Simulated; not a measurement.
# As2Ir3, r2SCAN: a self-consistent calculation at fixed positions

Program: an electronic-structure code (development build), plane waves with its own PAW datasets. The cell is a known structure type with other elements put in, at an estimated volume. It was generated, and needn't be a real material.

## Input

Lengths are in Å, energies in eV and positions fractional. Keys for the starting density, mixing and convergence are left out.

```yaml
crystal:
  lattice:
    - [3.51918079, 0.0, 0.0]
    - [-1.7595904, 3.04770162, 0.0]
    - [-1.7595904, 1.0159002, 8.26938797]
  atoms:
    - { symbol: As, position: [0.6, 0.4, 0.8] }
    - { symbol: As, position: [0.4, 0.6, 0.2] }
    - { symbol: Ir, position: [0.789, 0.211, 0.367] }
    - { symbol: Ir, position: [0.211, 0.789, 0.633] }
    - { symbol: Ir, position: [0.0, 0.0, 0.0] }
kpoints:
  mp_grid: { grid: [6, 6, 2], shift: [0.5, 0.5, 0.0] }
magnetization:
  spin_polarized: false
scf:
  occupations: { method: fermi_dirac, width: 0.0358 }
  lower_state_search: "off"
hamiltonian:
  pseudopotentials: { kind: paw }
  xc: r2scan
basis:
  ecutwfc: 500
```

## Result

- Free energy: -45572.6978 eV per cell, -9114.5396 eV per atom (its zero depends on the PAW datasets)
- Energy extrapolated to zero smearing: -45572.6910 eV per cell
- Valence electrons: 81
- k-points at the start of the run: 24
- Spin: not polarised

Electrons near each atom are the smooth valence density's integral over a sphere (radii in Å: As 1.40, Ir 1.40). The spheres may overlap, only waves up to 11 Å⁻¹ are summed, and the values aren't ionic charges.

| Atom | Electrons |
|---|---|
| As 1 | 14.43 |
| As 2 | 14.43 |
| Ir 3 | 15.93 |
| Ir 4 | 15.93 |
| Ir 5 | 15.96 |

Long-wave Fourier components of the smooth valence density, as its integral over the cell times exp(-iG·r), in electrons:

| h k l | d, Å | Re | Im |
|---|---|---|---|
| 0 0 1 | 8.269 | 3.28 | 0.00 |
| 0 0 2 | 4.135 | -9.11 | 0.00 |
| 0 1 0 | 3.025 | -1.35 | 0.00 |
| 1 0 0 | 3.025 | -1.35 | 0.00 |
| 1 -1 -1 | 3.025 | -1.34 | 0.00 |
| 1 -1 0 | 2.960 | -1.38 | 0.00 |
| 0 1 1 | 2.960 | -1.38 | 0.00 |
| 1 0 -1 | 2.960 | -1.38 | 0.00 |
| 0 0 3 | 2.756 | 8.78 | 0.00 |
| 0 1 -1 | 2.735 | 4.07 | 0.00 |
| 1 0 1 | 2.735 | 4.07 | 0.00 |
| 1 -1 -2 | 2.735 | 4.08 | 0.00 |
| 0 1 2 | 2.597 | 42.4 | 0.00 |
| 1 -1 1 | 2.597 | 42.4 | 0.00 |

This state isn't known to be the ground state.
